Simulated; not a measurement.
# VMnO2, r2SCAN +U with spin-orbit coupling: a self-consistent calculation at fixed positions

Program: an electronic-structure code (development build), plane waves with its own PAW datasets. The cell is a known structure type with other elements put in, at an estimated volume. It was generated, and needn't be a real material.

## Input

Lengths are in Å, energies in eV and positions fractional. Keys for the starting density, mixing and convergence are left out.

```yaml
crystal:
  lattice:
    - [0.0, 2.871149, 0.0]
    - [2.75268, -1.435575, 0.0]
    - [1.480085, 0.0, -5.682118]
  atoms:
    - { symbol: V, position: [0.5, 0.0, 0.5], spin: 2, spin_axis: [0.25207, 0.0, -0.96771] }
    - { symbol: Mn, position: [0.0, 0.0, 0.0], spin: -4.5, spin_axis: [0.25207, 0.0, -0.96771] }
    - { symbol: O, position: [0.416, 0.832, 0.857] }
    - { symbol: O, position: [0.584, 0.168, 0.143] }
kpoints:
  mp_grid: { grid: [7, 7, 3], shift: [0.0, 0.0, 0.0] }
magnetization:
  noncollinear: true
  spin_orbit: true
scf:
  occupations: { method: methfessel_paxton, width: 0.0121 }
hamiltonian:
  pseudopotentials: { kind: paw_fr }
  xc: r2scan
  hubbard:
    projectors: all-electron-ortho-atomic
    sites:
      - { species: Mn, l: d, u_eff: 1.28 }
      - { species: V, l: d, u_eff: 5.0 }
basis:
  ecutwfc: 500
```

## Result

- Free energy: -7953.2214 eV per cell, -1988.3054 eV per atom (its zero depends on the PAW datasets)
- Energy extrapolated to zero smearing: -7953.2214 eV per cell
- Valence electrons: 40
- k-points at the start of the run: 44
- Spin: spinor wavefunctions
- Total spin moment of the cell: about (-0.2, 0.0, 0.8) μB

Electrons near each atom are the smooth valence density's integral over a sphere (radii in Å: V 1.40, Mn 1.40, O 0.95). The spheres may overlap, only waves up to 11 Å⁻¹ are summed, and the values aren't ionic charges. The spin moments are the program's own, under a smooth weight round each atom that overlaps its neighbours', so an atom can show some of a neighbour's spin and they needn't add up to the total.

| Atom | Electrons | Spin moment (x, y, z), μB |
|---|---|---|
| V 1 | 12.13 | 0.62, 0.00, -2.40 |
| Mn 2 | 16.35 | -0.87, 0.00, 3.33 |
| O 3 | 5.96 | -0.16, 0.00, 0.62 |
| O 4 | 5.96 | -0.16, 0.00, 0.62 |

Eigenvalues of the Hubbard occupation matrices (spin and orbital together):

- V 1 3d: 0.01 0.01 0.03 0.04 0.05 0.19 0.34 0.95 0.98 0.99
- Mn 2 3d: 0.08 0.09 0.09 0.16 0.31 0.43 0.96 0.99 0.99 0.99

Long-wave Fourier components of the smooth valence density, as its integral over the cell times exp(-iG·r), in electrons:

| h k l | d, Å | Re | Im |
|---|---|---|---|
| 0 0 1 | 5.682 | 8.93 | 0.00 |
| 0 0 2 | 2.841 | 16.1 | 0.00 |
| 0 1 1 | 2.686 | -1.29 | 0.00 |
| 0 1 0 | 2.664 | 21.3 | 0.00 |
| 1 0 0 | 2.527 | -4.96 | 0.00 |
| 1 -1 0 | 2.527 | -4.96 | 0.00 |
| 1 0 1 | 2.419 | 14.8 | 0.00 |
| 1 -1 -1 | 2.419 | 14.8 | 0.00 |
| 0 1 2 | 2.246 | 8.13 | 0.00 |
| 1 0 -1 | 2.213 | 8.15 | 0.00 |
| 1 -1 1 | 2.213 | 8.15 | 0.00 |
| 0 1 -1 | 2.208 | 8.60 | 0.00 |
| 1 0 2 | 2.012 | 6.05 | 0.00 |
| 1 -1 -2 | 2.012 | 6.05 | 0.00 |

This state isn't known to be the ground state.
